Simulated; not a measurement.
# F6PdMn, r2SCAN: a self-consistent calculation at fixed positions

Program: an electronic-structure code (development build), plane waves with its own PAW datasets. The cell is disordered. It was generated, and needn't be a real material.

## Input

Lengths are in Å, energies in eV and positions fractional. Keys for the starting density, mixing and convergence are left out.

```yaml
crystal:
  lattice:
    - [5.775148, -0.643467, -0.140214]
    - [-0.232626, 5.491483, -0.156444]
    - [0.011341, 0.996103, 3.730545]
  atoms:
    - { symbol: F, position: [0.928599, 0.961009, 0.752254] }
    - { symbol: F, position: [0.806297, 0.403864, 0.507005] }
    - { symbol: F, position: [0.606354, 0.33025, 0.937894] }
    - { symbol: F, position: [0.587811, 0.647331, 0.545334] }
    - { symbol: F, position: [0.669107, 0.066661, 0.408316] }
    - { symbol: F, position: [0.758184, 0.652256, 0.051612] }
    - { symbol: Pd, position: [0.200699, 0.30078, 0.302936] }
    - { symbol: Mn, position: [0.379119, 0.8769, 0.949836] }
kpoints:
  mp_grid: { grid: [3, 4, 5], shift: [0.5, 0.5, 0.0] }
magnetization:
  spin_polarized: false
scf:
  occupations: { method: fermi_dirac }
  lower_state_search: "off"
hamiltonian:
  pseudopotentials: { kind: paw }
  xc: r2scan
basis:
  ecutwfc: 500
```

## Result

- Free energy: -15724.4899 eV per cell, -1965.5612 eV per atom (its zero depends on the PAW datasets)
- Energy extrapolated to zero smearing: -15724.2496 eV per cell
- Valence electrons: 75
- k-points at the start of the run: 30
- Spin: not polarised

Electrons near each atom are the smooth valence density's integral over a sphere (radii in Å: F 0.96, Pd 1.40, Mn 1.40). The spheres may overlap, only waves up to 11 Å⁻¹ are summed, and the values aren't ionic charges.

| Atom | Electrons |
|---|---|
| F 1 | 6.49 |
| F 2 | 6.45 |
| F 3 | 6.47 |
| F 4 | 6.50 |
| F 5 | 6.48 |
| F 6 | 6.43 |
| Pd 7 | 16.67 |
| Mn 8 | 13.37 |

Long-wave Fourier components of the smooth valence density, as its integral over the cell times exp(-iG·r), in electrons:

| h k l | d, Å | Re | Im |
|---|---|---|---|
| 1 0 0 | 5.745 | -10.1 | 4.96 |
| 0 1 0 | 5.295 | 0.53 | -5.59 |
| 1 -1 0 | 4.209 | 5.27 | 2.26 |
| 0 0 1 | 3.757 | 1.03 | -4.08 |
| 1 1 0 | 3.640 | -7.18 | -13.8 |
| 0 1 1 | 3.454 | -7.38 | 19.5 |
| 1 0 -1 | 3.166 | 1.73 | -4.40 |
| 1 0 1 | 3.124 | -16.0 | -8.99 |
| 1 -1 -1 | 3.112 | -14.4 | -6.81 |
| 2 0 0 | 2.872 | -13.5 | -2.62 |
| 1 1 1 | 2.828 | 5.07 | 13.6 |
| 0 1 -1 | 2.782 | 18.3 | 3.56 |
| 2 -1 0 | 2.693 | 22.3 | 1.27 |
| 0 2 0 | 2.647 | -4.34 | 13.7 |

This state isn't known to be the ground state.
